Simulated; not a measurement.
# Fe2Li2As2, PBE +U with spin-orbit coupling: a self-consistent calculation at fixed positions

Program: an electronic-structure code (development build), plane waves with its own PAW datasets. The cell is strained, with displaced atoms. It was generated, and needn't be a real material.

## Input

Lengths are in Å, energies in eV and positions fractional. Keys for the starting density, mixing and convergence are left out.

```yaml
crystal:
  lattice:
    - [3.816322, 0.003806, 0.003649]
    - [0.003806, 3.815884, 0.010716]
    - [0.006136, 0.018018, 6.422127]
  atoms:
    - { symbol: Fe, position: [0.999667, 0.012353, 0.995276] }
    - { symbol: Fe, position: [0.482294, 0.50174, 0.003607] }
    - { symbol: Li, position: [0.523671, 0.015941, 0.756291] }
    - { symbol: Li, position: [0.00343, 0.491033, 0.214141] }
    - { symbol: As, position: [0.502729, 0.982211, 0.25375] }
    - { symbol: As, position: [0.002964, 0.48078, 0.771764] }
kpoints:
  mp_grid: { grid: [5, 5, 3], shift: [0.5, 0.0, 0.0] }
magnetization:
  noncollinear: true
  spin_orbit: true
scf:
  occupations: { method: gaussian, width: 0.0434 }
hamiltonian:
  pseudopotentials: { kind: paw_fr }
  xc: pbe
  hubbard:
    projectors: all-electron-ortho-atomic
    sites: [{ species: Fe, l: d, u: 8.33, j: 0.89 }]
basis:
  ecutwfc: 420
```

## Result

- Free energy: -19072.8562 eV per cell, -3178.8094 eV per atom (its zero depends on the PAW datasets)
- Energy extrapolated to zero smearing: -19072.8554 eV per cell
- Valence electrons: 68
- k-points at the start of the run: 38
- Spin: spinor wavefunctions, with every site's spin moment under 0.01 μB

Electrons near each atom are the smooth valence density's integral over a sphere (radii in Å: Fe 1.40, Li 1.40, As 1.40). The spheres may overlap, only waves up to 11 Å⁻¹ are summed, and the values aren't ionic charges.

| Atom | Electrons |
|---|---|
| Fe 1 | 15.98 |
| Fe 2 | 15.94 |
| Li 3 | 3.09 |
| Li 4 | 3.29 |
| As 5 | 14.17 |
| As 6 | 14.37 |

Eigenvalues of the Hubbard occupation matrices (spin and orbital together):

- Fe 1 3d: 0.09 0.09 0.48 0.48 0.94 0.94 0.96 0.96 0.97 0.97
- Fe 2 3d: 0.10 0.10 0.43 0.43 0.95 0.95 0.96 0.96 0.97 0.97

Long-wave Fourier components of the smooth valence density, as its integral over the cell times exp(-iG·r), in electrons:

| h k l | d, Å | Re | Im |
|---|---|---|---|
| 0 0 1 | 6.422 | 31.7 | 0.03 |
| 1 0 0 | 3.816 | 0.14 | -1.16 |
| 0 1 0 | 3.816 | -0.04 | -1.32 |
| 0 1 1 | 3.289 | 0.53 | -17.7 |
| 1 0 1 | 3.284 | 2.18 | 16.7 |
| 1 0 -1 | 3.278 | 2.14 | -19.3 |
| 0 1 -1 | 3.272 | -4.68 | 15.5 |
| 0 0 2 | 3.211 | -0.52 | 2.80 |
| 1 1 0 | 2.701 | -0.59 | -1.19 |
| 1 -1 0 | 2.696 | -0.63 | 4.88 |
| 1 1 1 | 2.494 | 18.4 | 0.31 |
| 1 -1 -1 | 2.488 | 18.7 | 2.13 |
| 1 1 -1 | 2.485 | 19.1 | 0.01 |
| 1 -1 1 | 2.483 | 18.5 | 2.33 |

A later search on this cell and these settings reached a state 851 meV per atom lower, so the state above isn't the ground state.
